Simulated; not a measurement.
# Au2Br6Cs2, PBE0: a self-consistent calculation at fixed positions

Program: an electronic-structure code (development build), plane waves with its own PAW datasets. The cell is strained, with displaced atoms. It was generated, and needn't be a real material.

## Input

Lengths are in Å, energies in eV and positions fractional. Keys for the starting density, mixing and convergence are left out.

```yaml
crystal:
  lattice:
    - [-0.028914, 7.691498, -0.079094]
    - [8.314406, -0.028914, 0.035068]
    - [4.117192, 3.888925, -5.701612]
  atoms:
    - { symbol: Au, position: [0.995645, 0.005681, 0.998027] }
    - { symbol: Au, position: [0.50269, 0.502442, 0.996129] }
    - { symbol: Br, position: [0.210515, 0.204781, 0.035301] }
    - { symbol: Br, position: [0.226222, 0.747961, 0.024336] }
    - { symbol: Br, position: [0.770145, 0.78218, 0.005956] }
    - { symbol: Br, position: [0.791386, 0.230488, 0.955409] }
    - { symbol: Br, position: [0.726165, 0.694854, 0.583942] }
    - { symbol: Br, position: [0.307882, 0.305387, 0.413524] }
    - { symbol: Cs, position: [0.759896, 0.268874, 0.513738] }
    - { symbol: Cs, position: [0.254633, 0.773561, 0.488496] }
kpoints:
  mp_grid: { grid: [2, 2, 2], shift: [0, 0, 0] }
magnetization:
  spin_polarized: false
scf:
  occupations: { method: fermi_dirac }
hamiltonian:
  pseudopotentials: { kind: paw }
  xc: pbe0
basis:
  ecutwfc: 420
```

## Result

The hybrid ran on the mesh above. Its free energy and density were then corrected to a 3×3×3 mesh, by adding the change that a PBE run showed between the two meshes.

- Free energy: -54366.7073 eV per cell, -5436.6707 eV per atom (its zero depends on the PAW datasets)
- Valence electrons: 98
- k-points at the start of the run: 8
- Spin: not polarised

Electrons near each atom are the smooth valence density's integral over a sphere (radii in Å: Au 1.40, Br 1.40, Cs 1.40). The spheres may overlap, only waves up to 11 Å⁻¹ are summed, and the values aren't ionic charges.

| Atom | Electrons |
|---|---|
| Au 1 | 17.75 |
| Au 2 | 17.93 |
| Br 3 | 6.05 |
| Br 4 | 5.99 |
| Br 5 | 6.07 |
| Br 6 | 6.08 |
| Br 7 | 6.21 |
| Br 8 | 6.18 |
| Cs 9 | 6.68 |
| Cs 10 | 6.68 |

Long-wave Fourier components of the smooth valence density, as its integral over the cell times exp(-iG·r), in electrons:

| h k l | d, Å | Re | Im |
|---|---|---|---|
| 0 1 0 | 6.736 | -0.44 | -0.19 |
| 0 1 1 | 6.681 | 3.50 | -0.40 |
| 1 0 1 | 6.429 | -3.64 | 0.81 |
| 1 0 0 | 6.308 | 1.70 | 1.02 |
| 0 0 1 | 5.679 | 32.1 | -0.13 |
| 1 -1 0 | 5.665 | 31.4 | 0.24 |
| 1 1 1 | 5.626 | 31.8 | 2.27 |
| 0 2 1 | 4.157 | 30.6 | -4.78 |
| 1 -1 1 | 4.053 | 30.6 | 2.45 |
| 1 1 2 | 4.015 | 29.6 | 1.84 |
| 1 1 0 | 3.978 | 31.1 | -2.15 |
| 1 -1 -1 | 3.970 | 30.7 | 4.73 |
| 2 0 1 | 3.845 | 28.6 | -1.30 |
| 1 -2 0 | 3.508 | -3.70 | 1.79 |

This state isn't known to be the ground state.
